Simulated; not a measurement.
# Be2K2F8Ga, r2SCAN: a self-consistent calculation at fixed positions

Program: an electronic-structure code (development build), plane waves with its own PAW datasets. The cell is a known structure type with other elements put in, then strained and with its atoms displaced. It was generated, and needn't be a real material.

## Input

Lengths are in Å, energies in eV and positions fractional. Keys for the starting density, mixing and convergence are left out.

```yaml
crystal:
  lattice:
    - [5.438053, -0.075301, -0.025465]
    - [-2.784239, 4.692131, 0.163129]
    - [-2.772663, 1.806683, 7.081135]
  atoms:
    - { symbol: Be, position: [0.368076, 0.578279, 0.182959] }
    - { symbol: Be, position: [0.613012, 0.439823, 0.758108] }
    - { symbol: K, position: [0.249785, 0.851117, 0.589978] }
    - { symbol: K, position: [0.821487, 0.192368, 0.39401] }
    - { symbol: F, position: [0.35098, 0.678438, 0.006997] }
    - { symbol: F, position: [0.640504, 0.34843, 0.985534] }
    - { symbol: Ga, position: [0.987892, 0.052231, 0.962975] }
    - { symbol: F, position: [0.291073, 0.758295, 0.27831] }
    - { symbol: F, position: [0.308241, 0.255935, 0.281018] }
    - { symbol: F, position: [0.72695, 0.75221, 0.275465] }
    - { symbol: F, position: [0.736592, 0.290482, 0.697657] }
    - { symbol: F, position: [0.285261, 0.290431, 0.715774] }
    - { symbol: F, position: [0.711153, 0.757957, 0.702668] }
kpoints:
  mp_grid: { grid: [4, 4, 3], shift: [0.5, 0.0, 0.5] }
magnetization:
  spin_polarized: false
scf:
  occupations: { method: fermi_dirac }
  lower_state_search: "off"
hamiltonian:
  pseudopotentials: { kind: paw }
  xc: r2scan
basis:
  ecutwfc: 500
```

## Result

- Free energy: -13552.3496 eV per cell, -1042.4884 eV per atom (its zero depends on the PAW datasets)
- Energy extrapolated to zero smearing: -13552.2964 eV per cell
- Valence electrons: 91
- k-points at the start of the run: 24
- Spin: not polarised

Electrons near each atom are the smooth valence density's integral over a sphere (radii in Å: Be 1.31, K 1.40, F 0.96, Ga 1.40). The spheres may overlap, only waves up to 11 Å⁻¹ are summed, and the values aren't ionic charges.

| Atom | Electrons |
|---|---|
| Be 1 | 7.10 |
| Be 2 | 6.47 |
| K 3 | 7.85 |
| K 4 | 7.84 |
| F 5 | 6.89 |
| F 6 | 6.74 |
| Ga 7 | 11.16 |
| F 8 | 6.71 |
| F 9 | 6.79 |
| F 10 | 6.71 |
| F 11 | 6.76 |
| F 12 | 6.79 |
| F 13 | 6.82 |

Long-wave Fourier components of the smooth valence density, as its integral over the cell times exp(-iG·r), in electrons:

| h k l | d, Å | Re | Im |
|---|---|---|---|
| 0 0 1 | 7.007 | 3.69 | 1.82 |
| 1 -1 -1 | 4.672 | 3.75 | 0.66 |
| 1 0 0 | 4.552 | -4.31 | 0.34 |
| 0 1 0 | 4.478 | 5.27 | -3.12 |
| 0 1 1 | 4.352 | 6.03 | -2.03 |
| 1 -1 0 | 4.266 | 8.27 | 4.61 |
| 1 0 -1 | 4.205 | 7.76 | -1.77 |
| 1 -1 -2 | 3.594 | -3.94 | -1.51 |
| 1 0 1 | 3.521 | -4.69 | 1.59 |
| 0 0 2 | 3.504 | -8.67 | 1.56 |
| 0 1 -1 | 3.377 | -8.52 | -1.13 |
| 0 1 2 | 3.220 | 14.2 | 1.86 |
| 1 -1 1 | 3.089 | 13.3 | 5.23 |
| 1 0 -2 | 3.077 | 13.6 | -6.20 |

This state isn't known to be the ground state.
